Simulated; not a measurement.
# O8Ag2La2Ti2, a composed functional: a self-consistent calculation at fixed positions

Program: an electronic-structure code (development build), plane waves with its own PAW datasets. The cell is a slab in vacuum. It was generated, and needn't be a real material.

## Input

Lengths are in Å, energies in eV and positions fractional. Keys for the starting density, mixing and convergence are left out.

```yaml
crystal:
  lattice:
    - [5.205925, 0.0, 0.0]
    - [-0.115425, -13.631081, 0.0]
    - [0.0, 0.0, 11.207217]
  atoms:
    - { symbol: O, position: [0.35994, 0.242148, 0.163296] }
    - { symbol: O, position: [0.881004, 0.236166, 0.197804] }
    - { symbol: O, position: [0.871212, 0.748313, 0.186484] }
    - { symbol: O, position: [0.397636, 0.752555, 0.166147] }
    - { symbol: Ag, position: [0.625359, 0.569352, 0.061409] }
    - { symbol: Ag, position: [0.142733, 0.410541, 0.060914] }
    - { symbol: La, position: [0.647256, 0.901608, 0.067897] }
    - { symbol: La, position: [0.118041, 0.101966, 0.065819] }
    - { symbol: Ti, position: [0.606824, 0.267404, 0.063675], spin: 1.0 }
    - { symbol: Ti, position: [0.104819, 0.723678, 0.055375], spin: 1.0 }
    - { symbol: O, position: [0.622686, 0.072736, 0.046388] }
    - { symbol: O, position: [0.155289, 0.916047, 0.04529] }
    - { symbol: O, position: [0.610559, 0.395081, 0.048844] }
    - { symbol: O, position: [0.123879, 0.597719, 0.072639] }
kpoints:
  mp_grid: { grid: [4, 2, 1], shift: [0.0, 0.5, 0.0] }
magnetization:
  spin_polarized: true
scf:
  occupations: { method: fermi_dirac }
hamiltonian:
  pseudopotentials: { kind: paw }
  xc: { exchange: pbe, correlation: pbe }
basis:
  ecutwfc: 420
```

## Result

- Free energy: -37220.5862 eV per cell, -2658.6133 eV per atom (its zero depends on the PAW datasets)
- Energy extrapolated to zero smearing: -37220.5309 eV per cell
- Valence electrons: 132
- k-points at the start of the run: 4
- Spin: collinear
- Total spin moment of the cell: about -0.2 μB

Electrons near each atom are the smooth valence density's integral over a sphere (radii in Å: O 0.95, Ag 1.40, La 1.40, Ti 1.40). The spheres may overlap, only waves up to 11 Å⁻¹ are summed, and the values aren't ionic charges. The spin moments are the program's own, from other spheres that don't overlap.

| Atom | Electrons | Spin moment, μB |
|---|---|---|
| O 1 | 5.62 | 0.00 |
| O 2 | 5.41 | 0.00 |
| O 3 | 5.44 | -0.10 |
| O 4 | 5.44 | -0.12 |
| Ag 5 | 17.73 | 0.00 |
| Ag 6 | 17.73 | 0.00 |
| La 7 | 8.13 | 0.00 |
| La 8 | 8.11 | 0.00 |
| Ti 9 | 12.03 | 0.00 |
| Ti 10 | 11.70 | 0.02 |
| O 11 | 5.56 | 0.00 |
| O 12 | 5.52 | 0.00 |
| O 13 | 5.63 | 0.00 |
| O 14 | 5.61 | 0.00 |

Long-wave Fourier components of the smooth valence density, as its integral over the cell times exp(-iG·r), in electrons:

| h k l | d, Å | Re | Im |
|---|---|---|---|
| 0 1 0 | 13.631 | -17.5 | -2.15 |
| 0 0 1 | 11.207 | 106 | -59.9 |
| 0 1 1 | 8.657 | -17.4 | 4.92 |
| 0 1 -1 | 8.657 | -15.7 | -8.15 |
| 0 2 0 | 6.816 | -9.72 | 0.23 |
| 0 2 1 | 5.823 | 1.39 | 17.5 |
| 0 2 -1 | 5.823 | 4.27 | -14.9 |
| 0 0 2 | 5.604 | 52.6 | -79.8 |
| 1 0 0 | 5.206 | -1.53 | -1.08 |
| 0 1 2 | 5.183 | -13.6 | 11.7 |
| 0 1 -2 | 5.183 | -12.2 | -13.8 |
| 1 -1 0 | 4.877 | -0.05 | -4.95 |
| 1 1 0 | 4.849 | 2.80 | 7.41 |
| 1 0 1 | 4.721 | -2.44 | -2.56 |

This state isn't known to be the ground state.
